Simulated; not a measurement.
# Ag4CdHo, r2SCAN +U: a self-consistent calculation at fixed positions

Program: an electronic-structure code (development build), plane waves with its own PAW datasets. The cell is a known structure type with other elements put in, at an estimated volume. It was generated, and needn't be a real material.

## Input

Lengths are in Å, energies in eV and positions fractional. Keys for the starting density, mixing and convergence are left out.

```yaml
crystal:
  lattice:
    - [0.0, 3.90814, 3.90814]
    - [3.90814, 0.0, 3.90814]
    - [3.90814, 3.90814, 0.0]
  atoms:
    - { symbol: Ag, position: [0.37423, 0.37423, 0.37423] }
    - { symbol: Ag, position: [0.87731, 0.37423, 0.37423] }
    - { symbol: Ag, position: [0.37423, 0.37423, 0.87731] }
    - { symbol: Ag, position: [0.37423, 0.87731, 0.37423] }
    - { symbol: Cd, position: [0.0, 0.0, 0.0] }
    - { symbol: Ho, position: [0.75, 0.75, 0.75] }
kpoints:
  mp_grid: { grid: [4, 4, 4], shift: [0.0, 0.0, 0.0] }
magnetization:
  spin_polarized: false
scf:
  occupations: { method: fermi_dirac }
hamiltonian:
  pseudopotentials: { kind: paw }
  xc: r2scan
  hubbard:
    projectors: all-electron-ortho-atomic
    sites: [{ species: Ho, l: f, u_eff: 4.96 }]
basis:
  ecutwfc: 500
```

## Result

- Free energy: -50011.5615 eV per cell, -8335.2602 eV per atom (its zero depends on the PAW datasets)
- Energy extrapolated to zero smearing: -50011.4431 eV per cell
- Valence electrons: 117
- k-points at the start of the run: 36 (the crystal's symmetry wasn't imposed)
- Spin: not polarised

Electrons near each atom are the smooth valence density's integral over a sphere (radii in Å: Ag 1.40, Cd 1.40, Ho 1.40). The spheres may overlap, only waves up to 11 Å⁻¹ are summed, and the values aren't ionic charges.

| Atom | Electrons |
|---|---|
| Ag 1 | 18.20 |
| Ag 2 | 18.20 |
| Ag 3 | 18.20 |
| Ag 4 | 18.20 |
| Cd 5 | 18.68 |
| Ho 6 | 18.77 |

Eigenvalues of the Hubbard occupation matrices (for one spin):

- Ho 6 4f: 0.00 0.22 1.00 1.00 1.00 1.00 1.00

Long-wave Fourier components of the smooth valence density, as its integral over the cell times exp(-iG·r), in electrons:

| h k l | d, Å | Re | Im |
|---|---|---|---|
| 0 0 1 | 4.513 | -5.34 | -5.83 |
| 0 1 0 | 4.513 | -5.34 | -5.83 |
| 1 0 0 | 4.513 | -5.34 | -5.83 |
| 1 1 1 | 4.513 | -5.34 | 5.83 |
| 0 1 1 | 3.908 | -0.60 | 0.00 |
| 1 0 1 | 3.908 | -0.60 | 0.00 |
| 1 1 0 | 3.908 | -0.60 | 0.00 |
| 0 1 -1 | 2.764 | 25.4 | 0.00 |
| 1 0 -1 | 2.764 | 25.4 | 0.00 |
| 1 1 2 | 2.764 | 25.4 | 0.00 |
| 1 2 1 | 2.764 | 25.4 | 0.00 |
| 1 -1 0 | 2.764 | 25.4 | 0.00 |
| 2 1 1 | 2.764 | 25.4 | 0.00 |
| 0 2 1 | 2.357 | 25.5 | -25.5 |

This state isn't known to be the ground state.
